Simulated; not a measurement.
# K2PbCl6, PBE: a self-consistent calculation at fixed positions

Program: an electronic-structure code (development build), plane waves with its own PAW datasets. The cell is a known structure type with other elements put in, then strained and with its atoms displaced. It was generated, and needn't be a real material.

## Input

Lengths are in Å, energies in eV and positions fractional. Keys for the starting density, mixing and convergence are left out.

```yaml
crystal:
  lattice:
    - [0.078444, 4.988252, 4.982344]
    - [5.135076, -0.047094, 5.107882]
    - [5.096254, 5.074968, -0.008273]
  atoms:
    - { symbol: K, position: [0.246315, 0.22267, 0.274639] }
    - { symbol: K, position: [0.713736, 0.745111, 0.769986] }
    - { symbol: Pb, position: [0.982936, 0.998467, 0.008968] }
    - { symbol: Cl, position: [0.752789, 0.230794, 0.230428] }
    - { symbol: Cl, position: [0.23267, 0.758826, 0.256621] }
    - { symbol: Cl, position: [0.252649, 0.765176, 0.738141] }
    - { symbol: Cl, position: [0.771794, 0.238171, 0.766414] }
    - { symbol: Cl, position: [0.237688, 0.210757, 0.768852] }
    - { symbol: Cl, position: [0.743564, 0.747248, 0.262121] }
kpoints:
  mp_grid: { grid: [3, 3, 3], shift: [0.5, 0.5, 0.5] }
magnetization:
  spin_polarized: false
scf:
  occupations: { method: methfessel_paxton, width: 0.0687 }
  lower_state_search: "off"
hamiltonian:
  pseudopotentials: { kind: paw }
  xc: pbe
basis:
  ecutwfc: 420
```

## Result

- Free energy: -21469.2845 eV per cell, -2385.4761 eV per atom (its zero depends on the PAW datasets)
- Energy extrapolated to zero smearing: -21469.2845 eV per cell
- Valence electrons: 74
- k-points at the start of the run: 14
- Spin: not polarised

Electrons near each atom are the smooth valence density's integral over a sphere (radii in Å: K 1.40, Pb 1.40, Cl 1.28). The spheres may overlap, only waves up to 11 Å⁻¹ are summed, and the values aren't ionic charges.

| Atom | Electrons |
|---|---|
| K 1 | 7.78 |
| K 2 | 7.78 |
| Pb 3 | 12.32 |
| Cl 4 | 6.31 |
| Cl 5 | 6.21 |
| Cl 6 | 6.21 |
| Cl 7 | 6.31 |
| Cl 8 | 6.29 |
| Cl 9 | 6.22 |

Long-wave Fourier components of the smooth valence density, as the integral over the cell of the density times exp(-iG·r), in electrons:

| h k l | d, Å | Re | Im |
|---|---|---|---|
| 0 1 0 | 5.924 | 15.8 | 0.49 |
| 0 0 1 | 5.864 | 12.0 | -0.61 |
| 1 1 1 | 5.851 | 15.9 | 0.93 |
| 1 0 0 | 5.731 | 11.4 | 0.91 |
| 0 1 1 | 5.075 | 8.00 | -1.50 |
| 1 0 1 | 5.054 | 8.11 | 2.17 |
| 1 1 0 | 5.047 | 8.39 | -4.08 |
| 1 2 1 | 3.621 | 12.0 | -0.62 |
| 0 1 -1 | 3.620 | 11.4 | -0.09 |
| 1 1 2 | 3.596 | 11.8 | -0.99 |
| 1 -1 0 | 3.566 | 11.3 | 0.94 |
| 1 0 -1 | 3.538 | 10.8 | 4.58 |
| 2 1 1 | 3.525 | 11.1 | 3.95 |
| 1 2 0 | 3.085 | 7.07 | 0.20 |

This state isn't known to be the ground state.
